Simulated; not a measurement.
# W2Al2B2, PBE: a self-consistent calculation at fixed positions

Program: an electronic-structure code (development build), plane waves with its own PAW datasets. The cell is strained, with displaced atoms. It was generated, and needn't be a real material.

## Input

Lengths are in Å, energies in eV and positions fractional. Keys for the starting density, mixing and convergence are left out.

```yaml
crystal:
  lattice:
    - [3.028372, -0.012336, 0.134764]
    - [1.540976, -6.705346, 0.131574]
    - [-0.130571, 0.028639, -3.25405]
  atoms:
    - { symbol: W, position: [0.894038, 0.186634, 0.724636] }
    - { symbol: W, position: [0.135868, 0.822412, 0.257155] }
    - { symbol: Al, position: [0.269694, 0.41356, 0.257136] }
    - { symbol: Al, position: [0.720142, 0.578692, 0.687065] }
    - { symbol: B, position: [0.410025, 0.086534, 0.234762] }
    - { symbol: B, position: [0.532897, 0.905346, 0.744749] }
kpoints:
  mp_grid: { grid: [6, 3, 6], shift: [0.0, 0.5, 0.5] }
magnetization:
  spin_polarized: false
scf:
  occupations: { method: fermi_dirac }
  lower_state_search: "off"
hamiltonian:
  pseudopotentials: { kind: paw }
  xc: pbe
basis:
  ecutwfc: 420
```

## Result

- Free energy: -22156.2393 eV per cell, -3692.7065 eV per atom (its zero depends on the PAW datasets)
- Energy extrapolated to zero smearing: -22156.2197 eV per cell
- Valence electrons: 40
- k-points at the start of the run: 54
- Spin: not polarised

Electrons near each atom are the smooth valence density's integral over a sphere (radii in Å: W 1.40, Al 1.40, B 1.15). The spheres may overlap, only waves up to 11 Å⁻¹ are summed, and the values aren't ionic charges.

| Atom | Electrons |
|---|---|
| W 1 | 12.93 |
| W 2 | 13.02 |
| Al 3 | 2.97 |
| Al 4 | 2.95 |
| B 5 | 3.36 |
| B 6 | 3.35 |

Long-wave Fourier components of the smooth valence density, as its integral over the cell times exp(-iG·r), in electrons:

| h k l | d, Å | Re | Im |
|---|---|---|---|
| 0 1 0 | 6.698 | 10.5 | -0.27 |
| 0 2 0 | 3.349 | -8.72 | 0.76 |
| 0 0 1 | 3.245 | -1.95 | -0.17 |
| 1 1 0 | 2.951 | 10.4 | -2.30 |
| 1 0 0 | 2.942 | 7.76 | -1.52 |
| 0 1 -1 | 2.941 | -11.4 | 1.01 |
| 0 1 1 | 2.900 | 10.7 | 0.14 |
| 1 2 0 | 2.510 | -0.66 | -0.40 |
| 1 -1 0 | 2.494 | -4.72 | 0.06 |
| 0 2 -1 | 2.352 | -5.55 | 0.81 |
| 0 2 1 | 2.310 | 6.80 | -0.18 |
| 1 1 -1 | 2.283 | -5.09 | 0.81 |
| 1 0 -1 | 2.270 | 6.71 | -0.87 |
| 0 3 0 | 2.233 | -9.30 | 0.75 |

This state isn't known to be the ground state.
